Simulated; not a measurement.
# Tl6Si2, r2SCAN: a self-consistent calculation at fixed positions

Program: an electronic-structure code (development build), plane waves with its own PAW datasets. The cell is a known structure type with other elements put in, then strained and with its atoms displaced. It was generated, and needn't be a real material.

## Input

Lengths are in Å, energies in eV and positions fractional. Keys for the starting density, mixing and convergence are left out.

```yaml
crystal:
  lattice:
    - [5.873257, 0.039765, -0.008866]
    - [0.039765, 5.710085, 0.084289]
    - [-0.008866, 0.084289, 5.589953]
  atoms:
    - { symbol: Tl, position: [0.248481, 0.001196, 0.500516] }
    - { symbol: Tl, position: [0.494303, 0.751611, 0.008563] }
    - { symbol: Tl, position: [0.756814, 0.994677, 0.486535] }
    - { symbol: Tl, position: [0.493031, 0.24946, 0.000516] }
    - { symbol: Tl, position: [0.002352, 0.520931, 0.75493] }
    - { symbol: Tl, position: [0.998067, 0.487089, 0.242198] }
    - { symbol: Si, position: [0.00451, 0.016929, 0.008881] }
    - { symbol: Si, position: [0.464912, 0.483573, 0.504414] }
kpoints:
  mp_grid: { grid: [3, 3, 3], shift: [0.0, 0.5, 0.5] }
magnetization:
  spin_polarized: false
scf:
  occupations: { method: fermi_dirac }
  lower_state_search: "off"
hamiltonian:
  pseudopotentials: { kind: paw }
  xc: r2scan
basis:
  ecutwfc: 500
```

## Result

- Free energy: -70025.7066 eV per cell, -8753.2133 eV per atom (its zero depends on the PAW datasets)
- Energy extrapolated to zero smearing: -70025.6708 eV per cell
- Valence electrons: 86
- k-points at the start of the run: 14
- Spin: not polarised

Electrons near each atom are the smooth valence density's integral over a sphere (radii in Å: Tl 1.40, Si 1.40). The spheres may overlap, only waves up to 11 Å⁻¹ are summed, and the values aren't ionic charges.

| Atom | Electrons |
|---|---|
| Tl 1 | 11.36 |
| Tl 2 | 11.36 |
| Tl 3 | 11.34 |
| Tl 4 | 11.37 |
| Tl 5 | 11.38 |
| Tl 6 | 11.39 |
| Si 7 | 2.94 |
| Si 8 | 2.93 |

Long-wave Fourier components of the smooth valence density, as its integral over the cell times exp(-iG·r), in electrons:

| h k l | d, Å | Re | Im |
|---|---|---|---|
| 1 0 0 | 5.873 | 0.63 | -1.58 |
| 0 1 0 | 5.708 | 0.27 | 0.21 |
| 0 0 1 | 5.588 | 0.86 | -1.53 |
| 1 1 0 | 4.122 | -14.1 | 0.83 |
| 1 -1 0 | 4.065 | -13.1 | -0.10 |
| 1 0 -1 | 4.055 | -14.8 | -0.60 |
| 0 1 1 | 4.054 | -15.9 | -1.11 |
| 1 0 1 | 4.041 | -12.7 | 0.03 |
| 0 1 -1 | 3.935 | -12.9 | 0.58 |
| 1 1 1 | 3.348 | -2.38 | -0.60 |
| 1 -1 -1 | 3.325 | -3.83 | 0.03 |
| 1 1 -1 | 3.287 | 0.75 | -0.54 |
| 1 -1 1 | 3.251 | 1.09 | -0.06 |
| 2 0 0 | 2.936 | 15.3 | 1.83 |

This state isn't known to be the ground state.
